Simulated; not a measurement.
# SrGaHSi, PBE: a self-consistent calculation at fixed positions

Program: an electronic-structure code (development build), plane waves with its own PAW datasets. The cell matches entry 4124020 of the Crystallography Open Database, at 1.010 times its volume per atom.

## Input

Lengths are in Å, energies in eV and positions fractional. Keys for the starting density, mixing and convergence are left out.

```yaml
crystal:
  lattice:
    - [2.101188, 3.639364, 0.0]
    - [-2.101188, 3.639364, 0.0]
    - [0.0, 0.0, 5.019553]
  atoms:
    - { symbol: Sr, position: [0.0, 0.0, 0.0] }
    - { symbol: Ga, position: [0.6667, 0.6666, 0.5494] }
    - { symbol: H, position: [0.6667, 0.6666, 0.9031] }
    - { symbol: Si, position: [0.3333, 0.3334, 0.4444] }
kpoints:
  mp_grid: { grid: [5, 5, 4], shift: [0.0, 0.0, 0.5] }
magnetization:
  spin_polarized: false
scf:
  occupations: { method: fermi_dirac }
  lower_state_search: "off"
hamiltonian:
  pseudopotentials: { kind: paw }
  xc: pbe
basis:
  ecutwfc: 420
```

## Result

- Free energy: -7980.5498 eV per cell, -1995.1375 eV per atom (its zero depends on the PAW datasets)
- Energy extrapolated to zero smearing: -7980.5488 eV per cell
- Valence electrons: 28
- k-points at the start of the run: 30
- Spin: not polarised

Electrons near each atom are the smooth valence density's integral over a sphere (radii in Å: Sr 1.40, Ga 1.40, H 0.66, Si 1.40). The spheres may overlap, only waves up to 11 Å⁻¹ are summed, and the values aren't ionic charges.

| Atom | Electrons |
|---|---|
| Sr 1 | 8.03 |
| Ga 2 | 12.22 |
| H 3 | 0.68 |
| Si 4 | 3.32 |

Long-wave Fourier components of the smooth valence density, as its integral over the cell times exp(-iG·r), in electrons:

| h k l | d, Å | Re | Im |
|---|---|---|---|
| 0 0 1 | 5.020 | -5.17 | 3.01 |
| 0 1 0 | 3.639 | -0.68 | 7.81 |
| 1 1 0 | 3.639 | -0.68 | -7.81 |
| 1 0 0 | 3.639 | -0.68 | 7.81 |
| 0 1 1 | 2.946 | 5.92 | -7.45 |
| 0 1 -1 | 2.946 | 12.0 | -4.69 |
| 1 1 1 | 2.946 | 12.0 | 4.69 |
| 1 1 -1 | 2.946 | 5.91 | 7.45 |
| 1 0 1 | 2.946 | 5.91 | -7.45 |
| 1 0 -1 | 2.946 | 12.0 | -4.69 |
| 0 0 2 | 2.510 | 10.9 | -3.86 |
| 1 2 0 | 2.101 | 10.3 | 0.00 |
| 1 -1 0 | 2.101 | 10.3 | 0.00 |
| 2 1 0 | 2.101 | 10.3 | 0.00 |

This state isn't known to be the ground state.
